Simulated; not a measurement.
# Li3ScHg2, RPBE: a self-consistent calculation at fixed positions

Program: an electronic-structure code (development build), plane waves with its own PAW datasets. The cell is a known structure type with other elements put in, then strained and with its atoms displaced. It was generated, and needn't be a real material.

## Input

Lengths are in Å, energies in eV and positions fractional. Keys for the starting density, mixing and convergence are left out.

```yaml
crystal:
  lattice:
    - [2.165706, 3.8653, -0.017131]
    - [-2.178347, 3.872598, -0.060014]
    - [0.068306, -0.070945, 6.923139]
  atoms:
    - { symbol: Li, position: [0.432675, 0.304184, 0.676559] }
    - { symbol: Li, position: [0.691933, 0.640816, 0.375724] }
    - { symbol: Li, position: [0.007124, 0.988799, 0.474714] }
    - { symbol: Sc, position: [0.982349, 0.067347, 0.011445] }
    - { symbol: Hg, position: [0.319058, 0.334031, 0.276795] }
    - { symbol: Hg, position: [0.595852, 0.683738, 0.709038] }
kpoints:
  mp_grid: { grid: [5, 5, 3], shift: [0.5, 0.5, 0.0] }
magnetization:
  spin_polarized: false
scf:
  occupations: { method: fermi_dirac, width: 0.0551 }
  lower_state_search: "off"
hamiltonian:
  pseudopotentials: { kind: paw }
  xc: rpbe
basis:
  ecutwfc: 420
```

## Result

- Free energy: -30412.6831 eV per cell, -5068.7805 eV per atom (its zero depends on the PAW datasets)
- Energy extrapolated to zero smearing: -30412.6587 eV per cell
- Valence electrons: 60
- k-points at the start of the run: 38
- Spin: not polarised

Electrons near each atom are the smooth valence density's integral over a sphere (radii in Å: Li 1.40, Sc 1.40, Hg 1.40). The spheres may overlap, only waves up to 11 Å⁻¹ are summed, and the values aren't ionic charges.

| Atom | Electrons |
|---|---|
| Li 1 | 3.30 |
| Li 2 | 3.16 |
| Li 3 | 2.79 |
| Sc 4 | 9.24 |
| Hg 5 | 18.67 |
| Hg 6 | 18.72 |

Long-wave Fourier components of the smooth valence density, as its integral over the cell times exp(-iG·r), in electrons:

| h k l | d, Å | Re | Im |
|---|---|---|---|
| 0 0 1 | 6.921 | -3.77 | -0.96 |
| 1 1 0 | 3.868 | -3.20 | -4.42 |
| 0 1 0 | 3.792 | -6.58 | -2.53 |
| 1 0 0 | 3.783 | -11.5 | -3.19 |
| 0 0 2 | 3.461 | -17.7 | -2.24 |
| 1 1 -1 | 3.406 | -13.7 | -5.34 |
| 0 1 -1 | 3.364 | 29.1 | -5.36 |
| 1 1 1 | 3.348 | 27.9 | 4.81 |
| 1 0 1 | 3.329 | -7.59 | -7.13 |
| 1 0 -1 | 3.309 | 27.1 | 7.07 |
| 0 1 1 | 3.288 | -12.9 | -3.37 |
| 1 1 -2 | 2.605 | 20.1 | 0.24 |
| 0 1 -2 | 2.591 | 10.8 | -0.44 |
| 1 0 2 | 2.562 | 23.8 | 8.07 |

This state isn't known to be the ground state.
